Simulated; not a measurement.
# Zn2As2Ca, r2SCAN: a self-consistent calculation at fixed positions

Program: an electronic-structure code (development build), plane waves with its own PAW datasets. The cell is a known structure type with other elements put in, at an estimated volume. It was generated, and needn't be a real material.

## Input

Lengths are in Å, energies in eV and positions fractional. Keys for the starting density, mixing and convergence are left out.

```yaml
crystal:
  lattice:
    - [2.097978, 3.633804, 0.0]
    - [-2.097978, 3.633804, 0.0]
    - [0.0, 0.0, 7.103406]
  atoms:
    - { symbol: Zn, position: [0.3333, 0.3334, 0.6318] }
    - { symbol: Zn, position: [0.6667, 0.6666, 0.3682] }
    - { symbol: As, position: [0.3333, 0.3334, 0.2606] }
    - { symbol: As, position: [0.6667, 0.6666, 0.7394] }
    - { symbol: Ca, position: [0.0, 0.0, 0.0] }
kpoints:
  mp_grid: { grid: [5, 5, 3], shift: [0.0, 0.0, 0.5] }
magnetization:
  spin_polarized: false
scf:
  occupations: { method: fermi_dirac }
  lower_state_search: "off"
hamiltonian:
  pseudopotentials: { kind: paw }
  xc: r2scan
basis:
  ecutwfc: 500
```

## Result

- Free energy: -18206.1330 eV per cell, -3641.2266 eV per atom (its zero depends on the PAW datasets)
- Energy extrapolated to zero smearing: -18206.1326 eV per cell
- Valence electrons: 64
- k-points at the start of the run: 24
- Spin: not polarised

Electrons near each atom are the smooth valence density's integral over a sphere (radii in Å: Zn 1.40, As 1.40, Ca 1.40). The spheres may overlap, only waves up to 11 Å⁻¹ are summed, and the values aren't ionic charges.

| Atom | Electrons |
|---|---|
| Zn 1 | 11.27 |
| Zn 2 | 11.27 |
| As 3 | 14.29 |
| As 4 | 14.29 |
| Ca 5 | 8.36 |

Long-wave Fourier components of the smooth valence density, as its integral over the cell times exp(-iG·r), in electrons:

| h k l | d, Å | Re | Im |
|---|---|---|---|
| 0 0 1 | 7.103 | -8.17 | 0.00 |
| 0 1 0 | 3.634 | -14.2 | 0.00 |
| 1 0 0 | 3.634 | -14.2 | 0.00 |
| 1 1 0 | 3.634 | -14.2 | 0.00 |
| 0 0 2 | 3.552 | -17.5 | 0.00 |
| 0 1 1 | 3.235 | 5.33 | 0.00 |
| 0 1 -1 | 3.235 | 19.7 | 0.00 |
| 1 0 1 | 3.235 | 5.32 | 0.00 |
| 1 0 -1 | 3.235 | 19.7 | 0.00 |
| 1 1 1 | 3.235 | 19.7 | 0.00 |
| 1 1 -1 | 3.235 | 5.32 | 0.00 |
| 0 1 2 | 2.540 | 3.17 | 0.00 |
| 0 1 -2 | 2.540 | 25.5 | 0.00 |
| 1 0 2 | 2.540 | 3.15 | 0.00 |

This state isn't known to be the ground state.
